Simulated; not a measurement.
# Fe5Sm, a composed functional: a self-consistent calculation at fixed positions

Program: an electronic-structure code (development build), plane waves with its own PAW datasets. The cell is a known structure type with other elements put in, at an estimated volume. It was generated, and needn't be a real material.

## Input

Lengths are in Å, energies in eV and positions fractional. Keys for the starting density, mixing and convergence are left out.

```yaml
crystal:
  lattice:
    - [5.020229, 0.0, 0.0]
    - [-2.510114, 4.347647, 0.0]
    - [0.0, 0.0, 3.999689]
  atoms:
    - { symbol: Fe, position: [0.5, 0.0, 0.5] }
    - { symbol: Fe, position: [0.5, 0.5, 0.5] }
    - { symbol: Fe, position: [0.0, 0.5, 0.5] }
    - { symbol: Sm, position: [0.0, 0.0, 0.0] }
    - { symbol: Fe, position: [0.3333, 0.6667, 0.0] }
    - { symbol: Fe, position: [0.6666, 0.3333, 0.0] }
kpoints:
  mp_grid: { grid: [4, 4, 5], shift: [0.0, 0.0, 0.0] }
magnetization:
  spin_polarized: false
scf:
  occupations: { method: fermi_dirac }
  lower_state_search: standard
hamiltonian:
  pseudopotentials: { kind: paw }
  xc: { exchange: r2scan, correlation: pbe }
basis:
  ecutwfc: 500
```

## Result

- Free energy: -30673.2461 eV per cell, -5112.2077 eV per atom (its zero depends on the PAW datasets)
- Energy extrapolated to zero smearing: -30672.9381 eV per cell
- Valence electrons: 96
- k-points at the start of the run: 42 (the crystal's symmetry wasn't imposed)
- Spin: not polarised

Electrons near each atom are the smooth valence density's integral over a sphere (radii in Å: Fe 1.40, Sm 1.40). The spheres may overlap, only waves up to 11 Å⁻¹ are summed, and the values aren't ionic charges.

| Atom | Electrons |
|---|---|
| Fe 1 | 15.93 |
| Fe 2 | 15.93 |
| Fe 3 | 15.93 |
| Sm 4 | 13.76 |
| Fe 5 | 15.91 |
| Fe 6 | 15.91 |

Long-wave Fourier components of the smooth valence density, as its integral over the cell times exp(-iG·r), in electrons:

| h k l | d, Å | Re | Im |
|---|---|---|---|
| 0 1 0 | 4.348 | -15.5 | 0.00 |
| 1 0 0 | 4.348 | -15.5 | 0.00 |
| 1 -1 0 | 4.348 | -15.5 | 0.00 |
| 0 0 1 | 4.000 | -2.15 | 0.00 |
| 0 1 1 | 2.943 | 8.47 | 0.00 |
| 0 1 -1 | 2.943 | 8.48 | 0.00 |
| 1 0 1 | 2.943 | 8.47 | 0.00 |
| 1 0 -1 | 2.943 | 8.47 | 0.00 |
| 1 -1 1 | 2.943 | 8.47 | 0.00 |
| 1 -1 -1 | 2.943 | 8.47 | 0.00 |
| 1 1 0 | 2.510 | 17.2 | 0.01 |
| 1 -2 0 | 2.510 | 17.2 | 0.01 |
| 2 -1 0 | 2.510 | 17.2 | 0.01 |
| 0 2 0 | 2.174 | 23.8 | 0.00 |

This state isn't known to be the ground state.
